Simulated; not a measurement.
# MgN2Be2, PBE: a self-consistent calculation at fixed positions

Program: an electronic-structure code (development build), plane waves with its own PAW datasets. The cell matches entry 1535035 of the Crystallography Open Database, at 1.046 times its volume per atom.

## Input

Lengths are in Å, energies in eV and positions fractional. Keys for the starting density, mixing and convergence are left out.

```yaml
crystal:
  lattice:
    - [1.499886, 2.597874, 0.0]
    - [-1.499886, 2.597874, 0.0]
    - [0.0, 0.0, 5.164565]
  atoms:
    - { symbol: Mg, position: [0.0, 0.0, 0.0] }
    - { symbol: "N", position: [0.33333, 0.33334, 0.2759] }
    - { symbol: "N", position: [0.66667, 0.66666, 0.7241] }
    - { symbol: Be, position: [0.33333, 0.33334, 0.622] }
    - { symbol: Be, position: [0.66667, 0.66666, 0.378] }
kpoints:
  mp_grid: { grid: [7, 7, 4], shift: [0.0, 0.0, 0.5] }
magnetization:
  spin_polarized: false
scf:
  occupations: { method: fermi_dirac }
  lower_state_search: "off"
hamiltonian:
  pseudopotentials: { kind: paw }
  xc: pbe
basis:
  ecutwfc: 420
```

## Result

- Free energy: -2882.4331 eV per cell, -576.4866 eV per atom (its zero depends on the PAW datasets)
- Energy extrapolated to zero smearing: -2882.4331 eV per cell
- Valence electrons: 24
- k-points at the start of the run: 24
- Spin: not polarised

Electrons near each atom are the smooth valence density's integral over a sphere (radii in Å: Mg 1.40, N 1.02, Be 1.31). The spheres may overlap, only waves up to 11 Å⁻¹ are summed, and the values aren't ionic charges.

| Atom | Electrons |
|---|---|
| Mg 1 | 9.49 |
| N 2 | 5.08 |
| N 3 | 5.08 |
| Be 4 | 3.35 |
| Be 5 | 3.35 |

Long-wave Fourier components of the smooth valence density, as the integral over the cell of the density times exp(-iG·r), in electrons:

| h k l | d, Å | Re | Im |
|---|---|---|---|
| 0 0 1 | 5.165 | 5.27 | 0.00 |
| 0 1 0 | 2.598 | 3.18 | 0.00 |
| 1 0 0 | 2.598 | 3.18 | 0.00 |
| 1 1 0 | 2.598 | 3.18 | 0.00 |
| 0 0 2 | 2.582 | 0.81 | 0.00 |
| 0 1 1 | 2.321 | 2.61 | 0.00 |
| 0 1 -1 | 2.321 | 11.2 | 0.00 |
| 1 0 1 | 2.321 | 2.61 | 0.00 |
| 1 0 -1 | 2.321 | 11.2 | 0.00 |
| 1 1 1 | 2.321 | 11.2 | 0.00 |
| 1 1 -1 | 2.321 | 2.61 | 0.00 |
| 0 1 2 | 1.831 | 7.96 | 0.00 |
| 0 1 -2 | 1.831 | 6.16 | 0.00 |
| 1 0 2 | 1.831 | 7.96 | 0.00 |

This state isn't known to be the ground state.
